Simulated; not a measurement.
# Y4Sb4Ni4As, r2SCAN: a self-consistent calculation at fixed positions

Program: an electronic-structure code (development build), plane waves with its own PAW datasets. The cell is a crystal's, with a point defect. It was generated, and needn't be a real material.

## Input

Lengths are in Å, energies in eV and positions fractional. Keys for the starting density, mixing and convergence are left out.

```yaml
crystal:
  lattice:
    - [-6.479751, -0.074595, 0.014045]
    - [-0.014045, 0.027191, 6.586838]
    - [3.321493, 6.459257, -3.27325]
  atoms:
    - { symbol: "Y", position: [0.752215, 0.754847, 0.503299] }
    - { symbol: "Y", position: [0.243338, 0.245485, 0.498056] }
    - { symbol: "Y", position: [0.998764, 0.505537, 0.00327] }
    - { symbol: "Y", position: [0.499842, 0.00496, 0.997913] }
    - { symbol: Sb, position: [0.007177, 0.008487, 0.002254] }
    - { symbol: Sb, position: [0.497682, 0.501743, 0.999328] }
    - { symbol: Sb, position: [0.752252, 0.24867, 0.504774] }
    - { symbol: Sb, position: [0.248567, 0.744126, 0.501659] }
    - { symbol: Ni, position: [0.87736, 0.372282, 0.247664] }
    - { symbol: Ni, position: [0.376964, 0.871851, 0.251649] }
    - { symbol: Ni, position: [0.626249, 0.627438, 0.753671] }
    - { symbol: Ni, position: [0.120738, 0.119459, 0.747328] }
    - { symbol: As, position: [0.546927, 0.056148, 0.691474] }
kpoints:
  mp_grid: { grid: [3, 3, 3], shift: [0.5, 0.0, 0.0] }
magnetization:
  spin_polarized: false
scf:
  occupations: { method: fermi_dirac }
  lower_state_search: "off"
hamiltonian:
  pseudopotentials: { kind: paw }
  xc: r2scan
basis:
  ecutwfc: 500
```

## Result

- Free energy: -69688.7289 eV per cell, -5360.6715 eV per atom (its zero depends on the PAW datasets)
- Energy extrapolated to zero smearing: -69688.6486 eV per cell
- Valence electrons: 191
- k-points at the start of the run: 14
- Spin: not polarised

Electrons near each atom are the smooth valence density's integral over a sphere (radii in Å: Y 1.40, Sb 1.40, Ni 1.38, As 1.40). The spheres may overlap, only waves up to 11 Å⁻¹ are summed, and the values aren't ionic charges.

| Atom | Electrons |
|---|---|
| Y 1 | 9.01 |
| Y 2 | 9.03 |
| Y 3 | 8.91 |
| Y 4 | 8.98 |
| Sb 5 | 13.20 |
| Sb 6 | 13.19 |
| Sb 7 | 13.19 |
| Sb 8 | 13.41 |
| Ni 9 | 17.63 |
| Ni 10 | 17.63 |
| Ni 11 | 17.62 |
| Ni 12 | 17.67 |
| As 13 | 14.66 |

Long-wave Fourier components of the smooth valence density, as its integral over the cell times exp(-iG·r), in electrons:

| h k l | d, Å | Re | Im |
|---|---|---|---|
| 0 0 1 | 6.434 | -4.69 | 13.1 |
| 0 1 0 | 5.883 | 13.2 | -4.55 |
| 0 1 -1 | 5.843 | -9.10 | -11.0 |
| 1 0 -1 | 5.841 | 8.20 | 10.7 |
| 1 0 0 | 5.734 | -11.5 | 3.59 |
| 1 1 -1 | 4.629 | 10.7 | 4.67 |
| 1 -1 0 | 4.609 | -12.3 | 0.93 |
| 1 -1 -1 | 3.787 | 18.2 | -49.7 |
| 1 1 -2 | 3.777 | 17.0 | 49.4 |
| 1 1 0 | 3.739 | 7.18 | -53.3 |
| 1 -1 1 | 3.708 | 21.3 | 48.1 |
| 1 0 -2 | 3.615 | 5.48 | -8.38 |
| 0 1 1 | 3.608 | -1.41 | 11.7 |
| 0 1 -2 | 3.581 | -4.26 | 9.24 |

This state isn't known to be the ground state.
